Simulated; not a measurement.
# YbIn5Co, PBE: a self-consistent calculation at fixed positions

Program: an electronic-structure code (development build), plane waves with its own PAW datasets. The cell is strained, with displaced atoms. It was generated, and needn't be a real material.

## Input

Lengths are in Å, energies in eV and positions fractional. Keys for the starting density, mixing and convergence are left out.

```yaml
crystal:
  lattice:
    - [4.346458, 0.010913, 0.058439]
    - [0.010913, 4.433747, 0.04298]
    - [0.095278, 0.070074, 7.211968]
  atoms:
    - { symbol: Yb, position: [0.996737, 0.017523, 0.996678] }
    - { symbol: In, position: [0.468848, 0.456141, 0.020135] }
    - { symbol: In, position: [0.490715, 0.009158, 0.335186] }
    - { symbol: In, position: [0.994055, 0.490457, 0.32608] }
    - { symbol: In, position: [0.48303, 0.019405, 0.679153] }
    - { symbol: In, position: [0.024104, 0.513123, 0.687479] }
    - { symbol: Co, position: [0.990531, 0.966764, 0.479611] }
kpoints:
  mp_grid: { grid: [4, 4, 3], shift: [0.0, 0.5, 0.5] }
magnetization:
  spin_polarized: false
scf:
  occupations: { method: fermi_dirac }
  lower_state_search: "off"
hamiltonian:
  pseudopotentials: { kind: paw }
  xc: pbe
basis:
  ecutwfc: 420
```

## Result

- Free energy: -46909.7911 eV per cell, -6701.3987 eV per atom (its zero depends on the PAW datasets)
- Energy extrapolated to zero smearing: -46909.7157 eV per cell
- Valence electrons: 106
- k-points at the start of the run: 24
- Spin: not polarised

Electrons near each atom are the smooth valence density's integral over a sphere (radii in Å: Yb 1.40, In 1.40, Co 1.39). The spheres may overlap, only waves up to 11 Å⁻¹ are summed, and the values aren't ionic charges.

| Atom | Electrons |
|---|---|
| Yb 1 | 22.18 |
| In 2 | 11.61 |
| In 3 | 11.86 |
| In 4 | 11.78 |
| In 5 | 11.76 |
| In 6 | 11.70 |
| Co 7 | 17.22 |

Long-wave Fourier components of the smooth valence density, as its integral over the cell times exp(-iG·r), in electrons:

| h k l | d, Å | Re | Im |
|---|---|---|---|
| 0 0 1 | 7.209 | -2.99 | -2.15 |
| 0 1 0 | 4.433 | 24.6 | -3.32 |
| 1 0 0 | 4.345 | 24.7 | -3.33 |
| 0 1 1 | 3.809 | -5.28 | -7.00 |
| 1 0 1 | 3.766 | -1.50 | -1.58 |
| 0 1 -1 | 3.744 | -4.23 | -6.42 |
| 1 0 -1 | 3.679 | -5.10 | -0.72 |
| 0 0 2 | 3.604 | 19.1 | 3.93 |
| 1 1 0 | 3.110 | 5.06 | 6.61 |
| 1 -1 0 | 3.096 | 6.18 | -2.31 |
| 1 1 1 | 2.890 | 22.0 | -4.26 |
| 1 -1 1 | 2.850 | 23.6 | 1.64 |
| 1 -1 -1 | 2.839 | 23.3 | 6.75 |
| 0 1 2 | 2.824 | 21.3 | 4.83 |

This state isn't known to be the ground state.
